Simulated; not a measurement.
# SbDyAu, HSE06: a self-consistent calculation at fixed positions

Program: an electronic-structure code (development build), plane waves with its own PAW datasets. The cell is a known structure type with other elements put in, at an estimated volume. It was generated, and needn't be a real material.

## Input

Lengths are in Å, energies in eV and positions fractional. Keys for the starting density, mixing and convergence are left out.

```yaml
crystal:
  lattice:
    - [0.0, 3.329273, 3.329273]
    - [3.329273, 0.0, 3.329273]
    - [3.329273, 3.329273, 0.0]
  atoms:
    - { symbol: Sb, position: [0.0, 0.0, 0.0] }
    - { symbol: Dy, position: [0.5, 0.5, 0.5] }
    - { symbol: Au, position: [0.25, 0.25, 0.25] }
kpoints:
  mp_grid: { grid: [3, 3, 3], shift: [0, 0, 0] }
magnetization:
  spin_polarized: false
scf:
  occupations: { method: fermi_dirac }
hamiltonian:
  pseudopotentials: { kind: paw }
  xc: hse06
basis:
  ecutwfc: 420
```

## Result

The hybrid ran on the mesh above. Its free energy and density were then corrected to a 5×5×5 mesh, by adding the change that a PBE run showed between the two meshes.

- Free energy: -30243.9384 eV per cell, -10081.3128 eV per atom (its zero depends on the PAW datasets)
- Valence electrons: 54
- Spin: not polarised

Electrons near each atom are the smooth valence density's integral over a sphere (radii in Å: Sb 1.40, Dy 1.40, Au 1.40). The spheres may overlap, only waves up to 11 Å⁻¹ are summed, and the values aren't ionic charges.

| Atom | Electrons |
|---|---|
| Sb 1 | 13.17 |
| Dy 2 | 18.03 |
| Au 3 | 18.04 |

Long-wave Fourier components of the smooth valence density, as the integral over the cell of the density times exp(-iG·r), in electrons:

| h k l | d, Å | Re | Im |
|---|---|---|---|
| 1 1 1 | 3.844 | -4.17 | 14.1 |
| 0 0 1 | 3.844 | -4.16 | -14.1 |
| 0 1 0 | 3.844 | -4.17 | -14.1 |
| 1 0 0 | 3.844 | -4.16 | -14.1 |
| 0 1 1 | 3.329 | 10.5 | 0.00 |
| 1 0 1 | 3.329 | 10.6 | 0.00 |
| 1 1 0 | 3.329 | 10.5 | 0.00 |
| 1 1 2 | 2.354 | 26.5 | -0.01 |
| 1 2 1 | 2.354 | 26.5 | 0.00 |
| 1 -1 0 | 2.354 | 26.5 | -0.01 |
| 2 1 1 | 2.354 | 26.5 | -0.01 |
| 0 1 -1 | 2.354 | 26.5 | 0.01 |
| 1 0 -1 | 2.354 | 26.4 | 0.00 |
| 1 2 2 | 2.008 | -3.00 | -7.01 |

A later search on this cell and these settings reached a lower state, so the state above isn't the ground state. Spin polarisation was switched off, and a magnetic state may lie much lower.
